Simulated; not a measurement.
# Te2Cu3O6Br2, PBE: a self-consistent calculation at fixed positions

Program: an electronic-structure code (development build), plane waves with its own PAW datasets. The cell is a slab in vacuum. It was generated, and needn't be a real material.

## Input

Lengths are in Å, energies in eV and positions fractional. Keys for the starting density, mixing and convergence are left out.

```yaml
crystal:
  lattice:
    - [5.82746, 0.0, 0.0]
    - [2.198475, 7.961688, 0.0]
    - [0.0, 0.0, 16.163884]
  atoms:
    - { symbol: Te, position: [0.704124, 0.773085, 0.0304] }
    - { symbol: Te, position: [0.577494, 0.343673, 0.246355] }
    - { symbol: Cu, position: [0.246392, 0.705829, 0.164271] }
    - { symbol: Cu, position: [0.034342, 0.400819, 0.112384] }
    - { symbol: O, position: [0.02486, 0.739126, 0.262518] }
    - { symbol: O, position: [0.822224, 0.452951, 0.211318] }
    - { symbol: O, position: [0.242738, 0.381157, 0.017628] }
    - { symbol: O, position: [0.442107, 0.663239, 0.069104] }
    - { symbol: Cu, position: [0.786001, 0.62369, 0.297634] }
    - { symbol: O, position: [0.315233, 0.447198, 0.182323] }
    - { symbol: O, position: [0.955381, 0.66707, 0.093895] }
    - { symbol: Br, position: [0.418866, 0.94328, 0.205434] }
    - { symbol: Br, position: [0.856658, 0.178338, 0.073027] }
kpoints:
  mp_grid: { grid: [3, 3, 1], shift: [0.0, 0.0, 0.0] }
magnetization:
  spin_polarized: false
scf:
  occupations: { method: fermi_dirac }
  lower_state_search: "off"
hamiltonian:
  pseudopotentials: { kind: paw }
  xc: pbe
basis:
  ecutwfc: 420
```

## Result

- Free energy: -42791.8065 eV per cell, -3291.6774 eV per atom (its zero depends on the PAW datasets)
- Energy extrapolated to zero smearing: -42791.5654 eV per cell
- Valence electrons: 139
- k-points at the start of the run: 5
- Spin: not polarised

Electrons near each atom are the smooth valence density's integral over a sphere (radii in Å: Te 1.40, Cu 1.40, O 0.95, Br 1.40). The spheres may overlap, only waves up to 11 Å⁻¹ are summed, and the values aren't ionic charges.

| Atom | Electrons |
|---|---|
| Te 1 | 14.27 |
| Te 2 | 14.33 |
| Cu 3 | 18.69 |
| Cu 4 | 18.67 |
| O 5 | 5.42 |
| O 6 | 5.65 |
| O 7 | 5.28 |
| O 8 | 5.52 |
| Cu 9 | 18.34 |
| O 10 | 5.68 |
| O 11 | 5.69 |
| Br 12 | 5.97 |
| Br 13 | 5.97 |

Long-wave Fourier components of the smooth valence density, as its integral over the cell times exp(-iG·r), in electrons:

| h k l | d, Å | Re | Im |
|---|---|---|---|
| 0 0 1 | 16.164 | 61.8 | -97.9 |
| 0 0 2 | 8.082 | -26.3 | -55.2 |
| 0 1 0 | 7.962 | -51.4 | 26.5 |
| 0 1 1 | 7.142 | 0.50 | 49.6 |
| 0 1 -1 | 7.142 | -34.5 | -31.3 |
| 0 1 2 | 5.672 | 21.5 | 15.1 |
| 0 1 -2 | 5.672 | 14.3 | -21.0 |
| 1 0 0 | 5.617 | 10.6 | 9.01 |
| 0 0 3 | 5.388 | -7.57 | -1.74 |
| 1 0 1 | 5.306 | 14.1 | -14.5 |
| 1 0 -1 | 5.306 | 3.35 | -1.65 |
| 1 1 0 | 5.303 | -16.7 | -1.87 |
| 1 1 1 | 5.038 | -12.0 | 3.62 |
| 1 1 -1 | 5.038 | -9.89 | -1.97 |

This state isn't known to be the ground state.
